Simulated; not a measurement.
# Na2Tl2TiAs2Br6, PBE: a self-consistent calculation at fixed positions

Program: an electronic-structure code (development build), plane waves with its own PAW datasets. The cell is a stack of two films. It was generated, and needn't be a real material.

## Input

Lengths are in Å, energies in eV and positions fractional. Keys for the starting density, mixing and convergence are left out.

```yaml
crystal:
  lattice:
    - [5.723919, 0.0271, -0.060238]
    - [-0.032093, -6.504461, -0.058521]
    - [-0.087947, 0.072147, 8.453613]
  atoms:
    - { symbol: Na, position: [0.03808, 0.055413, 0.153416] }
    - { symbol: Na, position: [0.530797, 0.816467, 0.157399] }
    - { symbol: Tl, position: [0.544219, 0.308371, 0.149624] }
    - { symbol: Tl, position: [0.03144, 0.560342, 0.16174] }
    - { symbol: Ti, position: [0.426219, 0.46223, 0.873273] }
    - { symbol: As, position: [0.95135, 0.4734, 0.451341] }
    - { symbol: As, position: [0.947748, 0.972315, 0.65778] }
    - { symbol: Br, position: [0.739398, 0.665392, 0.615635] }
    - { symbol: Br, position: [0.742843, 0.096746, 0.878654] }
    - { symbol: Br, position: [0.751719, 0.154984, 0.472991] }
    - { symbol: Br, position: [0.13895, 0.834075, 0.86873] }
    - { symbol: Br, position: [0.166362, 0.777991, 0.464805] }
    - { symbol: Br, position: [0.149369, 0.284844, 0.633287] }
kpoints:
  mp_grid: { grid: [3, 3, 2], shift: [0.0, 0.0, 0.0] }
magnetization:
  spin_polarized: false
scf:
  occupations: { method: fermi_dirac }
  lower_state_search: "off"
hamiltonian:
  pseudopotentials: { kind: paw }
  xc: pbe
basis:
  ecutwfc: 420
```

## Result

- Free energy: -54764.6878 eV per cell, -4212.6683 eV per atom (its zero depends on the PAW datasets)
- Energy extrapolated to zero smearing: -54764.5135 eV per cell
- Valence electrons: 128
- k-points at the start of the run: 10
- Spin: not polarised

Electrons near each atom are the smooth valence density's integral over a sphere (radii in Å: Na 1.40, Tl 1.40, Ti 1.40, As 1.40, Br 1.40). The spheres may overlap, only waves up to 11 Å⁻¹ are summed, and the values aren't ionic charges.

| Atom | Electrons |
|---|---|
| Na 1 | 8.30 |
| Na 2 | 8.27 |
| Tl 3 | 11.41 |
| Tl 4 | 11.40 |
| Ti 5 | 10.58 |
| As 6 | 14.68 |
| As 7 | 14.84 |
| Br 8 | 6.42 |
| Br 9 | 6.25 |
| Br 10 | 6.42 |
| Br 11 | 6.30 |
| Br 12 | 6.36 |
| Br 13 | 6.43 |

Long-wave Fourier components of the smooth valence density, as its integral over the cell times exp(-iG·r), in electrons:

| h k l | d, Å | Re | Im |
|---|---|---|---|
| 0 0 1 | 8.451 | -2.82 | -3.11 |
| 0 1 0 | 6.503 | -5.94 | -2.08 |
| 1 0 0 | 5.723 | 24.8 | 7.10 |
| 0 1 -1 | 5.199 | 2.64 | -13.5 |
| 0 1 1 | 5.111 | -0.71 | 9.72 |
| 1 0 -1 | 4.786 | -26.3 | -12.5 |
| 1 0 1 | 4.693 | -26.0 | -5.72 |
| 1 -1 0 | 4.318 | 1.76 | -0.34 |
| 1 1 0 | 4.275 | 13.4 | 12.7 |
| 0 0 2 | 4.226 | 0.56 | -22.5 |
| 1 1 -1 | 3.858 | 19.6 | -5.65 |
| 1 -1 -1 | 3.851 | 14.6 | -24.1 |
| 1 -1 1 | 3.838 | 3.09 | 23.3 |
| 1 1 1 | 3.773 | 3.07 | 23.4 |

This state isn't known to be the ground state.
